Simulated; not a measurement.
# Ga2Se2O6, PBE with spin-orbit coupling: a self-consistent calculation at fixed positions

Program: an electronic-structure code (development build), plane waves with its own PAW datasets. The cell is a known structure type with other elements put in, at an estimated volume. It was generated, and needn't be a real material.

## Input

Lengths are in Å, energies in eV and positions fractional. Keys for the starting density, mixing and convergence are left out.

```yaml
crystal:
  lattice:
    - [2.554837, 4.4251, 0.0]
    - [-2.554837, 4.4251, 0.0]
    - [0.0, -2.950067, 5.290927]
  atoms:
    - { symbol: Ga, position: [0.0, 0.0, 0.0] }
    - { symbol: Ga, position: [0.5, 0.5, 0.5] }
    - { symbol: Se, position: [0.25, 0.25, 0.75] }
    - { symbol: Se, position: [0.75, 0.75, 0.25] }
    - { symbol: O, position: [0.55172, 0.94828, 0.75] }
    - { symbol: O, position: [0.25, 0.55172, 0.75] }
    - { symbol: O, position: [0.94828, 0.25, 0.75] }
    - { symbol: O, position: [0.44828, 0.05172, 0.25] }
    - { symbol: O, position: [0.75, 0.44828, 0.25] }
    - { symbol: O, position: [0.05172, 0.75, 0.25] }
kpoints:
  mp_grid: { grid: [4, 4, 4], shift: [0.0, 0.0, 0.5] }
magnetization:
  noncollinear: true
  spin_orbit: true
scf:
  occupations: { method: fermi_dirac, width: 0.0432 }
hamiltonian:
  pseudopotentials: { kind: paw_fr }
  xc: pbe
basis:
  ecutwfc: 420
```

## Result

- Free energy: -21890.8992 eV per cell, -2189.0899 eV per atom (its zero depends on the PAW datasets)
- Energy extrapolated to zero smearing: -21890.8839 eV per cell
- Valence electrons: 94
- k-points at the start of the run: 64 (the crystal's symmetry wasn't imposed)
- Spin: spinor wavefunctions, with every site's spin moment under 0.01 μB

Electrons near each atom are the smooth valence density's integral over a sphere (radii in Å: Ga 1.40, Se 1.40, O 0.95). The spheres may overlap, only waves up to 11 Å⁻¹ are summed, and the values aren't ionic charges.

| Atom | Electrons |
|---|---|
| Ga 1 | 11.97 |
| Ga 2 | 11.97 |
| Se 3 | 18.95 |
| Se 4 | 18.95 |
| O 5 | 5.95 |
| O 6 | 5.95 |
| O 7 | 5.95 |
| O 8 | 5.95 |
| O 9 | 5.95 |
| O 10 | 5.95 |

Long-wave Fourier components of the smooth valence density, as its integral over the cell times exp(-iG·r), in electrons:

| h k l | d, Å | Re | Im |
|---|---|---|---|
| 0 1 -1 | 3.865 | -7.76 | 0.00 |
| 1 0 -1 | 3.865 | -7.76 | 0.00 |
| 1 1 0 | 3.865 | -7.76 | 0.00 |
| 0 1 1 | 2.954 | 42.1 | 0.00 |
| 1 0 1 | 2.954 | 42.1 | 0.00 |
| 1 1 -2 | 2.954 | 42.1 | 0.00 |
| 0 0 2 | 2.646 | -26.7 | 0.00 |
| 1 -1 0 | 2.555 | 24.5 | 0.00 |
| 1 2 -1 | 2.555 | 24.5 | 0.00 |
| 2 1 -1 | 2.555 | 24.5 | 0.00 |
| 1 -1 1 | 2.301 | -18.0 | 0.00 |
| 1 -1 -1 | 2.301 | 18.0 | 0.00 |
| 1 2 -2 | 2.301 | 18.0 | 0.00 |
| 2 1 -2 | 2.301 | -18.0 | 0.00 |

This state isn't known to be the ground state.
